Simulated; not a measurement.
# Ag2Se8V2Sc4, a composed functional: a self-consistent calculation at fixed positions

Program: an electronic-structure code (development build), plane waves with its own PAW datasets. The cell is a known structure type with other elements put in, then strained and with its atoms displaced. It was generated, and needn't be a real material.

## Input

Lengths are in Å, energies in eV and positions fractional. Keys for the starting density, mixing and convergence are left out.

```yaml
crystal:
  lattice:
    - [-5.827031, -0.048425, -0.041148]
    - [2.993094, 0.104274, 11.076143]
    - [2.967446, 6.423483, 0.066679]
  atoms:
    - { symbol: Ag, position: [0.633971, 0.250813, 0.251129] }
    - { symbol: Ag, position: [0.369117, 0.754268, 0.743927] }
    - { symbol: Se, position: [0.749173, 0.125106, 0.044453] }
    - { symbol: Se, position: [0.373251, 0.136497, 0.462461] }
    - { symbol: Se, position: [0.07291, 0.371121, 0.453671] }
    - { symbol: Se, position: [0.295622, 0.375231, 0.055103] }
    - { symbol: Se, position: [0.246586, 0.871762, 0.965045] }
    - { symbol: Se, position: [0.614815, 0.867413, 0.528867] }
    - { symbol: Se, position: [0.936652, 0.625658, 0.549308] }
    - { symbol: Se, position: [0.704093, 0.630852, 0.959684] }
    - { symbol: V, position: [0.119099, 0.250308, 0.251797] }
    - { symbol: V, position: [0.882609, 0.756812, 0.748928] }
    - { symbol: Sc, position: [0.063723, 0.111359, 0.753606] }
    - { symbol: Sc, position: [0.694906, 0.382694, 0.748152] }
    - { symbol: Sc, position: [0.935467, 0.88701, 0.250279] }
    - { symbol: Sc, position: [0.299996, 0.610585, 0.242016] }
kpoints:
  mp_grid: { grid: [4, 2, 3], shift: [0.5, 0.5, 0.5] }
magnetization:
  spin_polarized: false
scf:
  occupations: { method: cold, width: 0.0136 }
  lower_state_search: "off"
hamiltonian:
  pseudopotentials: { kind: paw }
  xc: { exchange: rpw86, correlation: lyp }
basis:
  ecutwfc: 420
```

## Result

- Free energy: -73789.2461 eV per cell, -4611.8279 eV per atom (its zero depends on the PAW datasets)
- Energy extrapolated to zero smearing: -73789.2457 eV per cell
- Valence electrons: 236
- k-points at the start of the run: 12
- Spin: not polarised

Electrons near each atom are the smooth valence density's integral over a sphere (radii in Å: Ag 1.40, Se 1.40, V 1.40, Sc 1.40). The spheres may overlap, only waves up to 11 Å⁻¹ are summed, and the values aren't ionic charges.

| Atom | Electrons |
|---|---|
| Ag 1 | 18.28 |
| Ag 2 | 18.28 |
| Se 3 | 15.17 |
| Se 4 | 15.22 |
| Se 5 | 15.20 |
| Se 6 | 15.18 |
| Se 7 | 15.20 |
| Se 8 | 15.20 |
| Se 9 | 15.14 |
| Se 10 | 15.11 |
| V 11 | 13.00 |
| V 12 | 12.81 |
| Sc 13 | 9.26 |
| Sc 14 | 9.25 |
| Sc 15 | 9.25 |
| Sc 16 | 9.25 |

Long-wave Fourier components of the smooth valence density, as its integral over the cell times exp(-iG·r), in electrons:

| h k l | d, Å | Re | Im |
|---|---|---|---|
| 0 1 0 | 11.054 | 0.18 | -0.11 |
| 0 0 1 | 6.398 | -0.72 | -2.63 |
| 0 1 1 | 5.572 | -53.0 | 2.09 |
| 0 2 0 | 5.527 | -55.8 | 2.28 |
| 0 1 -1 | 5.503 | 54.4 | 0.07 |
| 1 -1 -1 | 5.209 | -2.70 | 0.73 |
| 1 0 -1 | 5.165 | -2.71 | 0.63 |
| 1 -1 0 | 5.134 | -2.69 | 0.94 |
| 1 0 0 | 5.118 | 1.91 | -1.43 |
| 1 -2 -1 | 4.361 | -20.5 | -5.00 |
| 1 -2 0 | 4.300 | -14.2 | 0.45 |
| 1 1 -1 | 4.284 | 18.3 | 0.01 |
| 1 1 0 | 4.272 | -15.0 | 0.88 |
| 0 2 1 | 4.212 | 5.36 | -1.56 |

This state isn't known to be the ground state.
